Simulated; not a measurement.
# Ag2P2Ca2, a composed functional: a self-consistent calculation at fixed positions

Program: an electronic-structure code (development build), plane waves with its own PAW datasets. The cell is a known structure type with other elements put in, then strained and with its atoms displaced. It was generated, and needn't be a real material.

## Input

Lengths are in Å, energies in eV and positions fractional. Keys for the starting density, mixing and convergence are left out.

```yaml
crystal:
  lattice:
    - [2.106906, 3.745379, -0.076081]
    - [-2.141317, 3.765247, -0.015724]
    - [-0.110648, -0.097167, 7.845177]
  atoms:
    - { symbol: Ag, position: [0.283825, 0.350385, 0.7068] }
    - { symbol: Ag, position: [0.724617, 0.606338, 0.242942] }
    - { symbol: P, position: [0.321809, 0.369109, 0.24286] }
    - { symbol: P, position: [0.746051, 0.607335, 0.728746] }
    - { symbol: Ca, position: [0.016595, 0.019881, 0.028484] }
    - { symbol: Ca, position: [0.059013, 0.01153, 0.484037] }
kpoints:
  mp_grid: { grid: [5, 5, 3], shift: [0.5, 0.5, 0.0] }
magnetization:
  spin_polarized: false
scf:
  occupations: { method: gaussian, width: 0.0185 }
  lower_state_search: "off"
hamiltonian:
  pseudopotentials: { kind: paw }
  xc: { exchange: { pbe: 0.82, b88: 0.18 }, correlation: pbe }
basis:
  ecutwfc: 420
```

## Result

- Free energy: -20337.7174 eV per cell, -3389.6196 eV per atom (its zero depends on the PAW datasets)
- Energy extrapolated to zero smearing: -20337.7174 eV per cell
- Valence electrons: 68
- k-points at the start of the run: 38
- Spin: not polarised

Electrons near each atom are the smooth valence density's integral over a sphere (radii in Å: Ag 1.40, P 1.39, Ca 1.40). The spheres may overlap, only waves up to 11 Å⁻¹ are summed, and the values aren't ionic charges.

| Atom | Electrons |
|---|---|
| Ag 1 | 18.51 |
| Ag 2 | 18.42 |
| P 3 | 4.81 |
| P 4 | 5.10 |
| Ca 5 | 8.45 |
| Ca 6 | 8.52 |

Long-wave Fourier components of the smooth valence density, as the integral over the cell of the density times exp(-iG·r), in electrons:

| h k l | d, Å | Re | Im |
|---|---|---|---|
| 0 0 1 | 7.841 | -4.49 | -3.07 |
| 0 0 2 | 3.921 | -19.9 | -11.0 |
| 1 1 0 | 3.754 | -6.90 | -5.84 |
| 0 1 0 | 3.712 | -10.7 | -4.32 |
| 1 0 0 | 3.681 | 6.10 | -2.66 |
| 1 1 -1 | 3.419 | 20.9 | 2.67 |
| 1 0 -1 | 3.380 | -20.6 | 6.70 |
| 0 1 1 | 3.372 | 17.4 | 3.78 |
| 1 1 1 | 3.354 | -15.6 | -5.90 |
| 0 1 -1 | 3.339 | -13.9 | 1.70 |
| 1 0 1 | 3.286 | 22.3 | 4.00 |
| 1 1 -2 | 2.746 | 19.6 | -4.77 |
| 1 0 -2 | 2.734 | 18.6 | -4.77 |
| 0 1 2 | 2.713 | 22.4 | 4.06 |

This state isn't known to be the ground state.
